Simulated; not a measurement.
# SnAuMg, PBE: a self-consistent calculation at fixed positions

Program: an electronic-structure code (development build), plane waves with its own PAW datasets. The cell matches entry 7209392 of the Crystallography Open Database, at 0.990 times its volume per atom.

## Input

Lengths are in Å, energies in eV and positions fractional. Keys for the starting density, mixing and convergence are left out.

```yaml
crystal:
  lattice:
    - [0.0, 3.194065, 3.194065]
    - [3.194065, 0.0, 3.194065]
    - [3.194065, 3.194065, 0.0]
  atoms:
    - { symbol: Sn, position: [0.0, 0.0, 0.0] }
    - { symbol: Au, position: [0.25, 0.25, 0.25] }
    - { symbol: Mg, position: [0.5, 0.5, 0.5] }
kpoints:
  mp_grid: { grid: [5, 5, 5], shift: [0.0, 0.0, 0.0] }
magnetization:
  spin_polarized: false
scf:
  occupations: { method: fermi_dirac }
  lower_state_search: "off"
hamiltonian:
  pseudopotentials: { kind: paw }
  xc: pbe
basis:
  ecutwfc: 420
```

## Result

- Free energy: -21098.7012 eV per cell, -7032.9004 eV per atom (its zero depends on the PAW datasets)
- Energy extrapolated to zero smearing: -21098.6898 eV per cell
- Valence electrons: 43
- k-points at the start of the run: 10
- Spin: not polarised

Electrons near each atom are the smooth valence density's integral over a sphere (radii in Å: Sn 1.40, Au 1.40, Mg 1.40). The spheres may overlap, only waves up to 11 Å⁻¹ are summed, and the values aren't ionic charges.

| Atom | Electrons |
|---|---|
| Sn 1 | 12.34 |
| Au 2 | 18.05 |
| Mg 3 | 9.00 |

Long-wave Fourier components of the smooth valence density, as its integral over the cell times exp(-iG·r), in electrons:

| h k l | d, Å | Re | Im |
|---|---|---|---|
| 0 0 1 | 3.688 | 1.83 | -13.7 |
| 0 1 0 | 3.688 | 1.83 | -13.7 |
| 1 0 0 | 3.688 | 1.83 | -13.7 |
| 1 1 1 | 3.688 | 1.83 | 13.7 |
| 0 1 1 | 3.194 | 3.50 | 0.00 |
| 1 0 1 | 3.194 | 3.50 | 0.00 |
| 1 1 0 | 3.194 | 3.50 | 0.00 |
| 0 1 -1 | 2.259 | 20.6 | 0.00 |
| 1 0 -1 | 2.259 | 20.6 | 0.00 |
| 1 1 2 | 2.259 | 20.6 | 0.00 |
| 1 2 1 | 2.259 | 20.6 | 0.00 |
| 1 -1 0 | 2.259 | 20.6 | 0.00 |
| 2 1 1 | 2.259 | 20.6 | 0.00 |
| 0 2 1 | 1.926 | -0.66 | 6.48 |

This state isn't known to be the ground state.
